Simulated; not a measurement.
# CuCl2Ca2O2, a composed functional: a self-consistent calculation at fixed positions

Program: an electronic-structure code (development build), plane waves with its own PAW datasets. The cell is a slab in vacuum. It was generated, and needn't be a real material.

## Input

Lengths are in Å, energies in eV and positions fractional. Keys for the starting density, mixing and convergence are left out.

```yaml
crystal:
  lattice:
    - [3.867396, 0.0, 0.0]
    - [-0.023334, -3.778064, 0.0]
    - [0.0, 0.0, 15.284958]
  atoms:
    - { symbol: Cu, position: [0.963776, 0.978649, 0.450037] }
    - { symbol: Cl, position: [0.430241, 0.44442, 0.125373] }
    - { symbol: Cl, position: [0.960762, 0.893482, 0.273088] }
    - { symbol: Ca, position: [0.469108, 0.43055, 0.34529] }
    - { symbol: Ca, position: [0.992298, 0.97175, 0.052479] }
    - { symbol: O, position: [0.441987, 0.960687, 0.436922] }
    - { symbol: O, position: [0.959859, 0.459525, 0.449723] }
kpoints:
  mp_grid: { grid: [5, 5, 1], shift: [0.0, 0.0, 0.0] }
magnetization:
  spin_polarized: false
scf:
  occupations: { method: fermi_dirac }
  lower_state_search: "off"
hamiltonian:
  pseudopotentials: { kind: paw }
  xc:
    exchange: { pbe: { weight: 1.0, kappa: 0.704, mu: 0.2389 } }
    correlation: lda
basis:
  ecutwfc: 420
```

## Result

- Free energy: -13706.2725 eV per cell, -1958.0389 eV per atom (its zero depends on the PAW datasets)
- Energy extrapolated to zero smearing: -13706.1981 eV per cell
- Valence electrons: 65
- k-points at the start of the run: 13
- Spin: not polarised

Electrons near each atom are the smooth valence density's integral over a sphere (radii in Å: Cu 1.40, Cl 1.28, Ca 1.40, O 0.95). The spheres may overlap, only waves up to 11 Å⁻¹ are summed, and the values aren't ionic charges.

| Atom | Electrons |
|---|---|
| Cu 1 | 19.20 |
| Cl 2 | 6.27 |
| Cl 3 | 6.31 |
| Ca 4 | 8.56 |
| Ca 5 | 8.34 |
| O 6 | 5.65 |
| O 7 | 5.63 |

Long-wave Fourier components of the smooth valence density, as its integral over the cell times exp(-iG·r), in electrons:

| h k l | d, Å | Re | Im |
|---|---|---|---|
| 0 0 1 | 15.285 | -21.6 | -32.6 |
| 0 0 2 | 7.643 | 20.9 | 16.5 |
| 0 0 3 | 5.095 | -5.19 | -30.3 |
| 1 0 0 | 3.867 | 15.8 | 1.14 |
| 0 0 4 | 3.821 | 2.28 | 11.4 |
| 0 1 0 | 3.778 | 15.2 | 1.68 |
| 1 0 1 | 3.749 | -8.91 | -6.07 |
| 1 0 -1 | 3.749 | -8.03 | -0.75 |
| 0 1 1 | 3.668 | -8.14 | -3.62 |
| 0 1 -1 | 3.668 | -9.18 | 2.09 |
| 1 0 2 | 3.451 | 13.4 | 5.84 |
| 1 0 -2 | 3.451 | 18.0 | -1.49 |
| 0 1 2 | 3.387 | 14.8 | 6.02 |
| 0 1 -2 | 3.387 | 15.5 | -4.52 |

This state isn't known to be the ground state.
